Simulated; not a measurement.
# Tl5Y6Mg6, BLYP: a self-consistent calculation at fixed positions

Program: an electronic-structure code (development build), plane waves with its own PAW datasets. The cell is a crystal's, with a point defect. It was generated, and needn't be a real material.

## Input

Lengths are in Å, energies in eV and positions fractional. Keys for the starting density, mixing and convergence are left out.

```yaml
crystal:
  lattice:
    - [3.823722, 6.649799, -0.1057]
    - [-3.626618, 6.461217, 4.755777]
    - [3.436352, -6.500935, 4.656653]
  atoms:
    - { symbol: Tl, position: [0.344285, 0.418755, 0.106568] }
    - { symbol: Tl, position: [0.336746, 0.921036, 0.565967] }
    - { symbol: Tl, position: [0.625223, 0.095752, 0.393387] }
    - { symbol: Tl, position: [0.679773, 0.565796, 0.914415] }
    - { symbol: "Y", position: [0.562067, 0.746092, 0.264928] }
    - { symbol: "Y", position: [0.566822, 0.179232, 0.814083] }
    - { symbol: "Y", position: [0.460168, 0.967753, 0.995394] }
    - { symbol: "Y", position: [0.457191, 0.462501, 0.500065] }
    - { symbol: "Y", position: [0.949725, 0.779593, 0.175488] }
    - { symbol: "Y", position: [0.981464, 0.280909, 0.709726] }
    - { symbol: Tl, position: [0.993391, 0.013986, 0.997772] }
    - { symbol: Mg, position: [0.273539, 0.123956, 0.403286] }
    - { symbol: Mg, position: [0.292, 0.619629, 0.867538] }
    - { symbol: Mg, position: [0.730737, 0.209885, 0.241619] }
    - { symbol: Mg, position: [0.741246, 0.757524, 0.712694] }
    - { symbol: Mg, position: [0.007808, 0.419392, 0.182792] }
    - { symbol: Mg, position: [0.979996, 0.868078, 0.660206] }
kpoints:
  mp_grid: { grid: [3, 3, 3], shift: [0.5, 0.5, 0.0] }
magnetization:
  spin_polarized: false
scf:
  occupations: { method: fermi_dirac, width: 0.0937 }
  lower_state_search: "off"
hamiltonian:
  pseudopotentials: { kind: paw }
  xc: blyp
basis:
  ecutwfc: 420
```

## Result

- Free energy: -92087.7466 eV per cell, -5416.9263 eV per atom (its zero depends on the PAW datasets)
- Energy extrapolated to zero smearing: -92087.5823 eV per cell
- Valence electrons: 191
- k-points at the start of the run: 14
- Spin: not polarised

Electrons near each atom are the smooth valence density's integral over a sphere (radii in Å: Tl 1.40, Y 1.40, Mg 1.40). The spheres may overlap, only waves up to 11 Å⁻¹ are summed, and the values aren't ionic charges.

| Atom | Electrons |
|---|---|
| Tl 1 | 11.51 |
| Tl 2 | 11.57 |
| Tl 3 | 11.72 |
| Tl 4 | 11.64 |
| Y 5 | 8.89 |
| Y 6 | 8.92 |
| Y 7 | 8.95 |
| Y 8 | 8.90 |
| Y 9 | 8.88 |
| Y 10 | 8.76 |
| Tl 11 | 11.51 |
| Mg 12 | 9.14 |
| Mg 13 | 8.98 |
| Mg 14 | 9.15 |
| Mg 15 | 9.01 |
| Mg 16 | 8.93 |
| Mg 17 | 8.99 |

Long-wave Fourier components of the smooth valence density, as the integral over the cell of the density times exp(-iG·r), in electrons:

| h k l | d, Å | Re | Im |
|---|---|---|---|
| 0 1 0 | 7.651 | 15.2 | 0.03 |
| 0 0 1 | 7.421 | 11.4 | -2.67 |
| 1 1 -1 | 6.560 | -5.48 | -3.57 |
| 1 0 0 | 6.535 | -17.6 | 7.06 |
| 0 1 -1 | 6.290 | -3.14 | 4.11 |
| 1 0 -1 | 6.026 | 11.4 | 1.15 |
| 1 1 0 | 5.865 | 1.08 | 6.14 |
| 0 1 1 | 4.703 | -31.6 | 7.37 |
| 1 -1 0 | 4.389 | 6.46 | 0.09 |
| 1 2 -1 | 4.340 | 21.0 | 17.2 |
| 1 1 -2 | 4.315 | 8.28 | -11.9 |
| 1 0 1 | 4.241 | 8.82 | 8.35 |
| 1 -1 -1 | 3.892 | -0.52 | -0.42 |
| 0 2 -1 | 3.876 | 11.9 | -2.20 |

This state isn't known to be the ground state.
